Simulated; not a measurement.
# F6YCs2Na, r2SCAN: a self-consistent calculation at fixed positions

Program: an electronic-structure code (development build), plane waves with its own PAW datasets. The cell is strained, with displaced atoms. It was generated, and needn't be a real material.

## Input

Lengths are in Å, energies in eV and positions fractional. Keys for the starting density, mixing and convergence are left out.

```yaml
crystal:
  lattice:
    - [-0.060602, 4.55145, 4.593926]
    - [4.565323, -0.044664, 4.577988]
    - [4.56717, 4.537359, -0.046512]
  atoms:
    - { symbol: F, position: [0.753051, 0.226771, 0.250203] }
    - { symbol: F, position: [0.257763, 0.731369, 0.231114] }
    - { symbol: F, position: [0.279209, 0.736885, 0.712013] }
    - { symbol: F, position: [0.74258, 0.201071, 0.796657] }
    - { symbol: F, position: [0.290353, 0.245354, 0.744126] }
    - { symbol: F, position: [0.755285, 0.7331, 0.265974] }
    - { symbol: "Y", position: [0.972465, 0.026183, 0.979833] }
    - { symbol: Cs, position: [0.291726, 0.222099, 0.27718] }
    - { symbol: Cs, position: [0.708687, 0.76307, 0.751409] }
    - { symbol: Na, position: [0.513129, 0.461346, 0.547251] }
kpoints:
  mp_grid: { grid: [4, 4, 4], shift: [0.0, 0.0, 0.5] }
magnetization:
  spin_polarized: false
scf:
  occupations: { method: gaussian, width: 0.2337 }
  lower_state_search: "off"
hamiltonian:
  pseudopotentials: { kind: paw }
  xc: r2scan
basis:
  ecutwfc: 500
```

## Result

- Free energy: -21595.1875 eV per cell, -2159.5188 eV per atom (its zero depends on the PAW datasets)
- Energy extrapolated to zero smearing: -21595.1875 eV per cell
- Valence electrons: 80
- k-points at the start of the run: 32
- Spin: not polarised

Electrons near each atom are the smooth valence density's integral over a sphere (radii in Å: F 0.96, Y 1.40, Cs 1.40, Na 1.40). The spheres may overlap, only waves up to 11 Å⁻¹ are summed, and the values aren't ionic charges.

| Atom | Electrons |
|---|---|
| F 1 | 6.73 |
| F 2 | 6.69 |
| F 3 | 6.71 |
| F 4 | 6.82 |
| F 5 | 6.72 |
| F 6 | 6.70 |
| Y 7 | 9.00 |
| Cs 8 | 6.69 |
| Cs 9 | 6.69 |
| Na 10 | 8.63 |

Long-wave Fourier components of the smooth valence density, as the integral over the cell of the density times exp(-iG·r), in electrons:

| h k l | d, Å | Re | Im |
|---|---|---|---|
| 1 0 0 | 5.335 | -6.32 | 2.14 |
| 0 0 1 | 5.314 | -0.39 | 2.88 |
| 0 1 0 | 5.311 | 2.90 | -2.62 |
| 1 1 1 | 5.242 | 2.29 | 2.13 |
| 1 1 0 | 4.609 | 16.8 | 4.64 |
| 0 1 1 | 4.596 | 17.4 | -1.16 |
| 1 0 1 | 4.566 | 17.1 | -0.66 |
| 1 0 -1 | 3.277 | 8.03 | 7.13 |
| 1 -1 0 | 3.260 | 7.04 | 1.88 |
| 0 1 -1 | 3.255 | 7.52 | -1.63 |
| 2 1 1 | 3.233 | 7.25 | 1.71 |
| 1 2 1 | 3.232 | 7.56 | 2.04 |
| 1 1 2 | 3.219 | 7.39 | -7.19 |
| 1 -1 -1 | 2.789 | -1.66 | 1.15 |

This state isn't known to be the ground state.
